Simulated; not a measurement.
# Si2Os2Ho, PBE +U: a self-consistent calculation at fixed positions

Program: an electronic-structure code (development build), plane waves with its own PAW datasets. The cell is strained, with displaced atoms. It was generated, and needn't be a real material.

## Input

Lengths are in Å, energies in eV and positions fractional. Keys for the starting density, mixing and convergence are left out.

```yaml
crystal:
  lattice:
    - [0.070528, 3.976595, -0.0585]
    - [4.094378, 0.070528, 0.074861]
    - [1.994728, 2.092115, -4.818539]
  atoms:
    - { symbol: Si, position: [0.377748, 0.379654, 0.245551] }
    - { symbol: Si, position: [0.610211, 0.611323, 0.769422] }
    - { symbol: Os, position: [0.751815, 0.255871, 0.495329], spin: 2.0 }
    - { symbol: Os, position: [0.257451, 0.747934, 0.499479], spin: 2.0 }
    - { symbol: Ho, position: [0.999538, 0.995097, 0.004076], spin: 4.0 }
kpoints:
  mp_grid: { grid: [5, 5, 4], shift: [0.0, 0.0, 0.0] }
magnetization:
  spin_polarized: true
scf:
  occupations: { method: fermi_dirac }
hamiltonian:
  pseudopotentials: { kind: paw }
  xc: pbe
  hubbard:
    projectors: all-electron-ortho-atomic
    sites:
      - { species: Ho, l: f, u: 7.38, j: 0.98 }
      - { species: Os, l: d, u: 2.4, j: 0.5 }
basis:
  ecutwfc: 420
```

## Result

- Free energy: -35359.9845 eV per cell, -7071.9969 eV per atom (its zero depends on the PAW datasets)
- Energy extrapolated to zero smearing: -35359.9375 eV per cell
- Valence electrons: 61
- k-points at the start of the run: 51
- Spin: collinear
- Total spin moment of the cell: about 4.1 μB

Electrons near each atom are the smooth valence density's integral over a sphere (radii in Å: Si 1.40, Os 1.40, Ho 1.40). The spheres may overlap, only waves up to 11 Å⁻¹ are summed, and the values aren't ionic charges. The spin moments are the program's own, from other spheres that don't overlap.

| Atom | Electrons | Spin moment, μB |
|---|---|---|
| Si 1 | 4.42 | 0.00 |
| Si 2 | 4.23 | 0.00 |
| Os 3 | 15.30 | -0.01 |
| Os 4 | 15.29 | -0.01 |
| Ho 5 | 18.83 | 4.04 |

Long-wave Fourier components of the smooth valence density, as its integral over the cell times exp(-iG·r), in electrons:

| h k l | d, Å | Re | Im |
|---|---|---|---|
| 0 0 1 | 4.823 | -8.06 | -0.89 |
| 0 1 0 | 3.817 | 12.1 | 0.40 |
| 0 1 1 | 3.716 | 13.0 | 0.14 |
| 1 0 1 | 3.713 | 13.4 | -0.33 |
| 1 0 0 | 3.636 | 12.2 | -0.05 |
| 1 1 1 | 2.902 | -2.58 | 0.59 |
| 1 -1 0 | 2.800 | -2.45 | -0.04 |
| 0 1 -1 | 2.575 | 13.3 | 0.71 |
| 1 0 2 | 2.537 | 11.8 | -0.61 |
| 1 1 0 | 2.492 | 26.3 | -0.21 |
| 0 1 2 | 2.483 | 12.2 | -0.28 |
| 1 1 2 | 2.482 | 26.0 | -0.33 |
| 1 -1 1 | 2.472 | 25.9 | -0.64 |
| 1 0 -1 | 2.464 | 12.1 | 0.38 |

This state isn't known to be the ground state. An open f shell has many self-consistent states, and a run often ends in a higher one.
